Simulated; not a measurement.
# Ni4Dy4Sn3, a composed functional: a self-consistent calculation at fixed positions

Program: an electronic-structure code (development build), plane waves with its own PAW datasets. The cell is a crystal's, with a point defect. It was generated, and needn't be a real material.

## Input

Lengths are in Å, energies in eV and positions fractional. Keys for the starting density, mixing and convergence are left out.

```yaml
crystal:
  lattice:
    - [7.406768, 0.004399, -0.007829]
    - [0.002752, 4.612933, -0.013416]
    - [-0.008422, -0.023063, 7.893897]
  atoms:
    - { symbol: Ni, position: [0.179969, 0.231641, 0.089258] }
    - { symbol: Ni, position: [0.299041, 0.779751, 0.594361] }
    - { symbol: Ni, position: [0.721356, 0.24377, 0.404268] }
    - { symbol: Ni, position: [0.799559, 0.78302, 0.915042] }
    - { symbol: Dy, position: [0.99513, 0.229937, 0.701817] }
    - { symbol: Dy, position: [0.50868, 0.761756, 0.189926] }
    - { symbol: Dy, position: [0.508204, 0.268417, 0.813341] }
    - { symbol: Dy, position: [0.998567, 0.757482, 0.297641] }
    - { symbol: Sn, position: [0.275051, 0.290158, 0.408115] }
    - { symbol: Sn, position: [0.202588, 0.743701, 0.891121] }
    - { symbol: Sn, position: [0.683376, 0.741689, 0.581803] }
kpoints:
  mp_grid: { grid: [3, 4, 3], shift: [0.0, 0.0, 0.5] }
magnetization:
  spin_polarized: false
scf:
  occupations: { method: fermi_dirac }
hamiltonian:
  pseudopotentials: { kind: paw }
  xc: { exchange: r2scan, correlation: pbesol }
basis:
  ecutwfc: 500
```

## Result

- Free energy: -84044.0261 eV per cell, -7640.3660 eV per atom (its zero depends on the PAW datasets)
- Energy extrapolated to zero smearing: -84043.3427 eV per cell
- Valence electrons: 194
- k-points at the start of the run: 19
- Spin: not polarised

Electrons near each atom are the smooth valence density's integral over a sphere (radii in Å: Ni 1.38, Dy 1.40, Sn 1.40). The spheres may overlap, only waves up to 11 Å⁻¹ are summed, and the values aren't ionic charges.

| Atom | Electrons |
|---|---|
| Ni 1 | 17.39 |
| Ni 2 | 17.54 |
| Ni 3 | 17.34 |
| Ni 4 | 17.29 |
| Dy 5 | 17.75 |
| Dy 6 | 17.72 |
| Dy 7 | 17.75 |
| Dy 8 | 17.74 |
| Sn 9 | 12.37 |
| Sn 10 | 12.42 |
| Sn 11 | 12.33 |

Long-wave Fourier components of the smooth valence density, as its integral over the cell times exp(-iG·r), in electrons:

| h k l | d, Å | Re | Im |
|---|---|---|---|
| 0 0 1 | 7.894 | -8.02 | 6.72 |
| 1 0 0 | 7.407 | 0.96 | -9.06 |
| 1 0 -1 | 5.407 | 5.14 | -5.82 |
| 1 0 1 | 5.396 | -0.23 | -8.58 |
| 0 1 0 | 4.613 | 7.11 | 10.9 |
| 0 1 -1 | 3.993 | -3.70 | 5.84 |
| 0 1 1 | 3.973 | 8.86 | 8.41 |
| 0 0 2 | 3.947 | -9.18 | 10.5 |
| 1 1 0 | 3.918 | -3.04 | -1.65 |
| 1 -1 0 | 3.913 | 11.8 | 5.05 |
| 2 0 0 | 3.703 | -14.4 | -10.9 |
| 1 1 -1 | 3.518 | -24.3 | -4.71 |
| 1 -1 1 | 3.512 | 26.3 | -7.52 |
| 1 -1 -1 | 3.501 | 24.9 | 1.89 |

This state isn't known to be the ground state.
